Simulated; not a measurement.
# Na2C2, a composed functional: a self-consistent calculation at fixed positions

Program: an electronic-structure code (development build), plane waves with its own PAW datasets. The cell matches entry 1531708 of the Crystallography Open Database, at 1.028 times its volume per atom.

## Input

Lengths are in Å, energies in eV and positions fractional. Keys for the starting density, mixing and convergence are left out.

```yaml
crystal:
  lattice:
    - [-2.11389382, 3.22975203, 2.71784186]
    - [2.11389382, -3.22975203, 2.71784186]
    - [2.11389382, 3.22975203, -2.71784186]
  atoms:
    - { symbol: Na, position: [0.2446, 0.0, 0.2446] }
    - { symbol: Na, position: [0.7554, 0.0, 0.7554] }
    - { symbol: C, position: [0.3886, 0.3886, 0.0] }
    - { symbol: C, position: [0.6114, 0.6114, 0.0] }
kpoints:
  mp_grid: { grid: [4, 5, 5], shift: [0.5, 0.5, 0.0] }
magnetization:
  spin_polarized: false
scf:
  occupations: { method: fermi_dirac }
  lower_state_search: "off"
hamiltonian:
  pseudopotentials: { kind: paw }
  xc: { exchange: slater, correlation: lyp }
basis:
  ecutwfc: 420
```

## Result

- Free energy: -3386.3143 eV per cell, -846.5786 eV per atom (its zero depends on the PAW datasets)
- Energy extrapolated to zero smearing: -3386.3143 eV per cell
- Valence electrons: 26
- k-points at the start of the run: 50
- Spin: not polarised

Electrons near each atom are the smooth valence density's integral over a sphere (radii in Å: Na 1.40, C 1.06). The spheres may overlap, only waves up to 11 Å⁻¹ are summed, and the values aren't ionic charges.

| Atom | Electrons |
|---|---|
| Na 1 | 8.30 |
| Na 2 | 8.30 |
| C 3 | 4.25 |
| C 4 | 4.25 |

Long-wave Fourier components of the smooth valence density, as its integral over the cell times exp(-iG·r), in electrons:

| h k l | d, Å | Re | Im |
|---|---|---|---|
| 0 1 -1 | 4.159 | -4.20 | 0.00 |
| 1 0 0 | 4.159 | -4.20 | 0.00 |
| 1 -1 0 | 3.538 | 6.13 | 0.00 |
| 0 0 1 | 3.538 | 6.13 | 0.00 |
| 1 0 -1 | 3.337 | 9.91 | 0.00 |
| 0 1 0 | 3.337 | 9.91 | 0.00 |
| 1 -1 1 | 3.230 | -8.48 | 0.00 |
| 1 1 -1 | 2.718 | 13.4 | 0.00 |
| 0 1 -2 | 2.321 | -14.2 | 0.00 |
| 1 -2 1 | 2.321 | -14.2 | 0.00 |
| 2 -1 0 | 2.321 | -14.2 | 0.00 |
| 1 0 1 | 2.321 | -14.2 | 0.00 |
| 2 0 -1 | 2.155 | 0.86 | 0.00 |
| 0 2 -1 | 2.155 | 0.86 | 0.00 |

This state isn't known to be the ground state.
